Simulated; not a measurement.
# O2Pa2Br6, r2SCAN with spin-orbit coupling: a self-consistent calculation at fixed positions

Program: an electronic-structure code (development build), plane waves with its own PAW datasets. The cell is strained, with displaced atoms. It was generated, and needn't be a real material.

## Input

Lengths are in Å, energies in eV and positions fractional. Keys for the starting density, mixing and convergence are left out.

```yaml
crystal:
  lattice:
    - [0.014206, 4.000067, 0.027432]
    - [8.650916, -1.969004, -0.035781]
    - [3.859361, -0.046829, -8.752447]
  atoms:
    - { symbol: O, position: [0.731511, 0.460931, 0.568712] }
    - { symbol: O, position: [0.263357, 0.552221, 0.400861] }
    - { symbol: Pa, position: [0.206958, 0.396303, 0.686445] }
    - { symbol: Pa, position: [0.806549, 0.604809, 0.319637] }
    - { symbol: Br, position: [0.323909, 0.67022, 0.758243] }
    - { symbol: Br, position: [0.666983, 0.339418, 0.260001] }
    - { symbol: Br, position: [0.627788, 0.241137, 0.938842] }
    - { symbol: Br, position: [0.380751, 0.766383, 0.065151] }
    - { symbol: Br, position: [0.033916, 0.088634, 0.657468] }
    - { symbol: Br, position: [0.945786, 0.915482, 0.350427] }
kpoints:
  mp_grid: { grid: [5, 3, 2], shift: [0.5, 0.0, 0.5] }
magnetization:
  noncollinear: true
  spin_orbit: true
scf:
  occupations: { method: fermi_dirac }
hamiltonian:
  pseudopotentials: { kind: paw_fr }
  xc: r2scan
basis:
  ecutwfc: 500
```

## Result

- Free energy: -45145.1786 eV per cell, -4514.5179 eV per atom (its zero depends on the PAW datasets)
- Energy extrapolated to zero smearing: -45145.1713 eV per cell
- Valence electrons: 80
- k-points at the start of the run: 15
- Spin: spinor wavefunctions, with every site's spin moment under 0.01 μB

Electrons near each atom are the smooth valence density's integral over a sphere (radii in Å: O 0.95, Pa 1.40, Br 1.40). The spheres may overlap, only waves up to 11 Å⁻¹ are summed, and the values aren't ionic charges.

| Atom | Electrons |
|---|---|
| O 1 | 5.81 |
| O 2 | 5.84 |
| Pa 3 | 9.52 |
| Pa 4 | 9.81 |
| Br 5 | 6.06 |
| Br 6 | 6.16 |
| Br 7 | 6.06 |
| Br 8 | 6.09 |
| Br 9 | 6.04 |
| Br 10 | 6.06 |

Long-wave Fourier components of the smooth valence density, as its integral over the cell times exp(-iG·r), in electrons:

| h k l | d, Å | Re | Im |
|---|---|---|---|
| 0 0 1 | 8.742 | -14.7 | -0.87 |
| 0 1 0 | 7.913 | -22.8 | 0.64 |
| 0 1 1 | 7.598 | 24.1 | 0.98 |
| 0 1 -1 | 4.951 | -0.32 | -0.90 |
| 0 1 2 | 4.722 | -1.54 | -1.79 |
| 0 0 2 | 4.371 | -11.0 | 2.52 |
| 0 2 1 | 4.323 | -20.3 | -0.50 |
| 0 2 0 | 3.956 | 3.72 | -0.17 |
| 1 0 0 | 3.889 | 1.20 | 0.40 |
| 1 -1 0 | 3.867 | -0.04 | 0.05 |
| 0 2 2 | 3.799 | 6.88 | 1.08 |
| 1 -1 -1 | 3.693 | 2.38 | 0.45 |
| 1 0 1 | 3.673 | 2.22 | -1.10 |
| 1 0 -1 | 3.445 | -20.2 | -1.19 |

This state isn't known to be the ground state.
